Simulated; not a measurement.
# CrC2H6, LDA: a self-consistent calculation at fixed positions

Program: an electronic-structure code (development build), plane waves with its own PAW datasets. The system is an isolated atom, molecule or cluster in a periodic box.

## Input

Lengths are in Å, energies in eV and positions fractional. Keys for the starting density, mixing and convergence are left out.

```yaml
crystal:
  lattice:
    - [14.256073, 0.0, 0.0]
    - [0.0, 14.256073, 0.0]
    - [0.0, 0.0, 14.256073]
  atoms:
    - { symbol: Cr, position: [0.5, 0.5, 0.5] }
    - { symbol: C, position: [0.5, 0.5, 0.648932602] }
    - { symbol: H, position: [0.5, 0.572175503, 0.674163954] }
    - { symbol: H, position: [0.437494181, 0.463912249, 0.674163954] }
    - { symbol: H, position: [0.562505819, 0.463912249, 0.674163954] }
    - { symbol: C, position: [0.5, 0.5, 0.351067398] }
    - { symbol: H, position: [0.5, 0.572175503, 0.325836046] }
    - { symbol: H, position: [0.562505819, 0.463912249, 0.325836046] }
    - { symbol: H, position: [0.437494181, 0.463912249, 0.325836046] }
kpoints:
  mp_grid: { grid: [1, 1, 1], shift: [0.0, 0.0, 0.0] }
magnetization:
  spin_polarized: false
scf:
  occupations: { method: fermi_dirac }
  lower_state_search: "off"
hamiltonian:
  pseudopotentials: { kind: paw }
  xc: lda
basis:
  ecutwfc: 420
```

## Result

- Free energy: -3895.0988 eV per cell, -432.7888 eV per atom (its zero depends on the PAW datasets)
- Energy extrapolated to zero smearing: -3894.7667 eV per cell
- Valence electrons: 28
- k-points at the start of the run: 1
- Spin: not polarised

Electrons near each atom are the smooth valence density's integral over a sphere (radii in Å: Cr 1.40, C 1.06, H 0.66). The spheres may overlap, only waves up to 11 Å⁻¹ are summed, and the values aren't ionic charges.

| Atom | Electrons |
|---|---|
| Cr 1 | 12.90 |
| C 2 | 4.40 |
| H 3 | 0.84 |
| H 4 | 0.84 |
| H 5 | 0.84 |
| C 6 | 4.40 |
| H 7 | 0.84 |
| H 8 | 0.84 |
| H 9 | 0.84 |

Long-wave Fourier components of the smooth valence density, as its integral over the cell times exp(-iG·r), in electrons:

| h k l | d, Å | Re | Im |
|---|---|---|---|
| 0 0 1 | 14.256 | -20.9 | 0.00 |
| 0 1 0 | 14.256 | -27.1 | -0.02 |
| 1 0 0 | 14.256 | -27.1 | 0.00 |
| 0 1 1 | 10.081 | 20.3 | 0.01 |
| 0 1 -1 | 10.081 | 20.3 | 0.01 |
| 1 0 1 | 10.081 | 20.3 | 0.00 |
| 1 0 -1 | 10.081 | 20.3 | 0.00 |
| 1 1 0 | 10.081 | 26.3 | -0.04 |
| 1 -1 0 | 10.081 | 26.3 | 0.04 |
| 1 1 1 | 8.231 | -19.8 | 0.02 |
| 1 1 -1 | 8.231 | -19.8 | 0.02 |
| 1 -1 1 | 8.231 | -19.8 | -0.02 |
| 1 -1 -1 | 8.231 | -19.8 | -0.02 |
| 0 0 2 | 7.128 | 7.22 | 0.00 |

This state isn't known to be the ground state.
